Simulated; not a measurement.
# Y2Se6Ag2Ba2, PBE: a self-consistent calculation at fixed positions

Program: an electronic-structure code (development build), plane waves with its own PAW datasets. The cell matches entry 1509225 of the Crystallography Open Database, at 1.018 times its volume per atom.

## Input

Lengths are in Å, energies in eV and positions fractional. Keys for the starting density, mixing and convergence are left out.

```yaml
crystal:
  lattice:
    - [4.263973, 0.0, 0.0]
    - [2.131986, -7.056327, 0.0]
    - [0.0, 0.0, -10.698659]
  atoms:
    - { symbol: "Y", position: [0.0, 0.0, 0.0] }
    - { symbol: "Y", position: [0.0, 0.0, 0.5] }
    - { symbol: Se, position: [0.63717, 0.72566, 0.95087] }
    - { symbol: Se, position: [0.36283, 0.27434, 0.45087] }
    - { symbol: Se, position: [0.36283, 0.27434, 0.04913] }
    - { symbol: Se, position: [0.63717, 0.72566, 0.54913] }
    - { symbol: Ag, position: [0.53155, 0.9369, 0.75] }
    - { symbol: Ag, position: [0.46845, 0.0631, 0.25] }
    - { symbol: Se, position: [0.0787, 0.8426, 0.25] }
    - { symbol: Se, position: [0.9213, 0.1574, 0.75] }
    - { symbol: Ba, position: [0.24967, 0.50066, 0.75] }
    - { symbol: Ba, position: [0.75033, 0.49934, 0.25] }
kpoints:
  mp_grid: { grid: [5, 3, 2], shift: [0.5, 0.5, 0.5] }
magnetization:
  spin_polarized: false
scf:
  occupations: { method: gaussian, width: 0.1389 }
  lower_state_search: "off"
hamiltonian:
  pseudopotentials: { kind: paw }
  xc: pbe
total_charge: 2
basis:
  ecutwfc: 420
```

## Result

- Free energy: -67628.7158 eV per cell, -5635.7263 eV per atom (its zero depends on the PAW datasets)
- Energy extrapolated to zero smearing: -67628.6661 eV per cell
- Valence electrons: 174
- k-points at the start of the run: 8
- Spin: not polarised

Electrons near each atom are the smooth valence density's integral over a sphere (radii in Å: Y 1.40, Se 1.40, Ag 1.40, Ba 1.40). The spheres may overlap, only waves up to 11 Å⁻¹ are summed, and the values aren't ionic charges.

| Atom | Electrons |
|---|---|
| Y 1 | 8.70 |
| Y 2 | 8.70 |
| Se 3 | 14.96 |
| Se 4 | 14.96 |
| Se 5 | 14.96 |
| Se 6 | 14.96 |
| Ag 7 | 18.07 |
| Ag 8 | 18.07 |
| Se 9 | 15.03 |
| Se 10 | 15.03 |
| Ba 11 | 7.29 |
| Ba 12 | 7.29 |

Long-wave Fourier components of the smooth valence density, as its integral over the cell times exp(-iG·r), in electrons:

| h k l | d, Å | Re | Im |
|---|---|---|---|
| 0 1 0 | 7.056 | 42.1 | 0.00 |
| 0 1 1 | 5.891 | -6.38 | 0.00 |
| 0 1 -1 | 5.891 | 6.38 | 0.00 |
| 0 0 2 | 5.349 | -12.1 | 0.00 |
| 0 1 2 | 4.263 | -23.6 | 0.00 |
| 0 1 -2 | 4.263 | -23.6 | 0.00 |
| 1 0 0 | 4.082 | -26.5 | 0.00 |
| 1 1 0 | 4.082 | -26.5 | 0.00 |
| 1 0 1 | 3.814 | -19.3 | 0.00 |
| 1 0 -1 | 3.814 | 19.3 | 0.00 |
| 1 1 1 | 3.814 | 19.3 | 0.00 |
| 1 1 -1 | 3.814 | -19.3 | 0.00 |
| 0 2 0 | 3.528 | -14.6 | 0.00 |
| 0 2 1 | 3.351 | 6.47 | 0.00 |

This state isn't known to be the ground state.
